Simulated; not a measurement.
# Sr2Se2O6, r2SCAN: a self-consistent calculation at fixed positions

Program: an electronic-structure code (development build), plane waves with its own PAW datasets. The cell is strained, with displaced atoms. It was generated, and needn't be a real material.

## Input

Lengths are in Å, energies in eV and positions fractional. Keys for the starting density, mixing and convergence are left out.

```yaml
crystal:
  lattice:
    - [6.615664, 0.054376, -0.066826]
    - [0.045311, 5.370418, -0.03437]
    - [-1.386103, -0.037722, 4.327128]
  atoms:
    - { symbol: Sr, position: [0.696794, 0.241366, 0.341553] }
    - { symbol: Sr, position: [0.297731, 0.74538, 0.648] }
    - { symbol: Se, position: [0.140008, 0.251181, 0.05832] }
    - { symbol: Se, position: [0.844098, 0.750057, 0.912609] }
    - { symbol: O, position: [0.101673, 0.262052, 0.681747] }
    - { symbol: O, position: [0.884987, 0.759481, 0.314669] }
    - { symbol: O, position: [0.318087, 0.486791, 0.164875] }
    - { symbol: O, position: [0.672309, 0.993478, 0.820217] }
    - { symbol: O, position: [0.683958, 0.521067, 0.847452] }
    - { symbol: O, position: [0.342168, 0.032099, 0.182394] }
kpoints:
  mp_grid: { grid: [3, 4, 4], shift: [0.5, 0.0, 0.5] }
magnetization:
  spin_polarized: false
scf:
  occupations: { method: fermi_dirac }
  lower_state_search: "off"
hamiltonian:
  pseudopotentials: { kind: paw }
  xc: r2scan
basis:
  ecutwfc: 500
```

## Result

- Free energy: -21482.2222 eV per cell, -2148.2222 eV per atom (its zero depends on the PAW datasets)
- Energy extrapolated to zero smearing: -21482.2222 eV per cell
- Valence electrons: 88
- k-points at the start of the run: 24
- Spin: not polarised

Electrons near each atom are the smooth valence density's integral over a sphere (radii in Å: Sr 1.40, Se 1.40, O 0.95). The spheres may overlap, only waves up to 11 Å⁻¹ are summed, and the values aren't ionic charges.

| Atom | Electrons |
|---|---|
| Sr 1 | 8.00 |
| Sr 2 | 7.96 |
| Se 3 | 16.97 |
| Se 4 | 17.15 |
| O 5 | 5.83 |
| O 6 | 5.73 |
| O 7 | 5.81 |
| O 8 | 5.82 |
| O 9 | 5.92 |
| O 10 | 5.78 |

Long-wave Fourier components of the smooth valence density, as the integral over the cell of the density times exp(-iG·r), in electrons:

| h k l | d, Å | Re | Im |
|---|---|---|---|
| 1 0 0 | 6.280 | 10.4 | 1.43 |
| 0 1 0 | 5.370 | -0.01 | -0.59 |
| 0 0 1 | 4.313 | 21.2 | 1.43 |
| 1 0 -1 | 4.230 | 17.1 | -1.16 |
| 1 1 0 | 4.105 | -17.8 | 0.71 |
| 1 -1 0 | 4.057 | 15.3 | 1.99 |
| 0 1 -1 | 3.383 | 10.5 | -0.58 |
| 1 1 -1 | 3.356 | -24.6 | -0.17 |
| 0 1 1 | 3.342 | -13.0 | -1.89 |
| 1 -1 -1 | 3.291 | 24.5 | -0.34 |
| 2 0 0 | 3.140 | -22.6 | -0.16 |
| 1 0 1 | 3.126 | -2.78 | 2.04 |
| 2 0 -1 | 3.032 | -14.3 | -0.10 |
| 2 1 0 | 2.725 | -29.0 | -2.03 |

This state isn't known to be the ground state.
